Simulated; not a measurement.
# F8Rb2P2, BLYP: a self-consistent calculation at fixed positions

Program: an electronic-structure code (development build), plane waves with its own PAW datasets. The cell is a known structure type with other elements put in, then strained and with its atoms displaced. It was generated, and needn't be a real material.

## Input

Lengths are in Å, energies in eV and positions fractional. Keys for the starting density, mixing and convergence are left out.

```yaml
crystal:
  lattice:
    - [6.136891, -0.049443, 0.19909]
    - [-0.036519, 4.76388, -0.00849]
    - [-2.711539, 0.010033, 7.242409]
  atoms:
    - { symbol: F, position: [0.549157, 0.967938, 0.710239] }
    - { symbol: F, position: [0.471933, 0.412045, 0.290599] }
    - { symbol: Rb, position: [0.121676, 0.811197, 0.803971] }
    - { symbol: Rb, position: [0.926536, 0.292304, 0.252097] }
    - { symbol: F, position: [0.498148, 0.345659, 0.855643] }
    - { symbol: F, position: [0.507256, 0.871731, 0.126869] }
    - { symbol: P, position: [0.513389, 0.283525, 0.680237] }
    - { symbol: P, position: [0.4616, 0.769817, 0.31243] }
    - { symbol: F, position: [0.85526, 0.28918, 0.832349] }
    - { symbol: F, position: [0.169069, 0.772002, 0.173804] }
    - { symbol: F, position: [0.203786, 0.266419, 0.545859] }
    - { symbol: F, position: [0.757648, 0.79364, 0.409702] }
kpoints:
  mp_grid: { grid: [3, 4, 3], shift: [0.5, 0.5, 0.5] }
magnetization:
  spin_polarized: false
scf:
  occupations: { method: fermi_dirac, width: 0.0235 }
  lower_state_search: "off"
hamiltonian:
  pseudopotentials: { kind: paw }
  xc: blyp
basis:
  ecutwfc: 420
```

## Result

- Free energy: -14571.1684 eV per cell, -1214.2640 eV per atom (its zero depends on the PAW datasets)
- Energy extrapolated to zero smearing: -14571.1684 eV per cell
- Valence electrons: 84
- k-points at the start of the run: 18
- Spin: not polarised

Electrons near each atom are the smooth valence density's integral over a sphere (radii in Å: F 0.96, Rb 1.40, P 1.39). The spheres may overlap, only waves up to 11 Å⁻¹ are summed, and the values aren't ionic charges.

| Atom | Electrons |
|---|---|
| F 1 | 6.87 |
| F 2 | 6.74 |
| Rb 3 | 7.44 |
| Rb 4 | 7.48 |
| F 5 | 6.97 |
| F 6 | 6.82 |
| P 7 | 8.46 |
| P 8 | 6.93 |
| F 9 | 6.69 |
| F 10 | 6.76 |
| F 11 | 6.73 |
| F 12 | 6.77 |

Long-wave Fourier components of the smooth valence density, as its integral over the cell times exp(-iG·r), in electrons:

| h k l | d, Å | Re | Im |
|---|---|---|---|
| 0 0 1 | 7.327 | -1.15 | -1.88 |
| 1 0 0 | 5.817 | -11.9 | -1.39 |
| 1 0 -1 | 5.491 | 1.16 | -0.36 |
| 0 1 0 | 4.763 | 2.41 | -3.08 |
| 0 1 -1 | 3.999 | -12.1 | -1.41 |
| 0 1 1 | 3.988 | 12.9 | 7.51 |
| 1 0 1 | 3.978 | -1.56 | -1.19 |
| 1 -1 0 | 3.714 | -5.15 | 1.68 |
| 1 0 -2 | 3.675 | 17.0 | -4.54 |
| 0 0 2 | 3.663 | -22.8 | 5.55 |
| 1 1 0 | 3.657 | 2.04 | 0.39 |
| 1 -1 -1 | 3.621 | -25.2 | -0.95 |
| 1 1 -1 | 3.576 | 21.9 | -1.29 |
| 1 -1 1 | 3.072 | -8.32 | -9.03 |

This state isn't known to be the ground state.
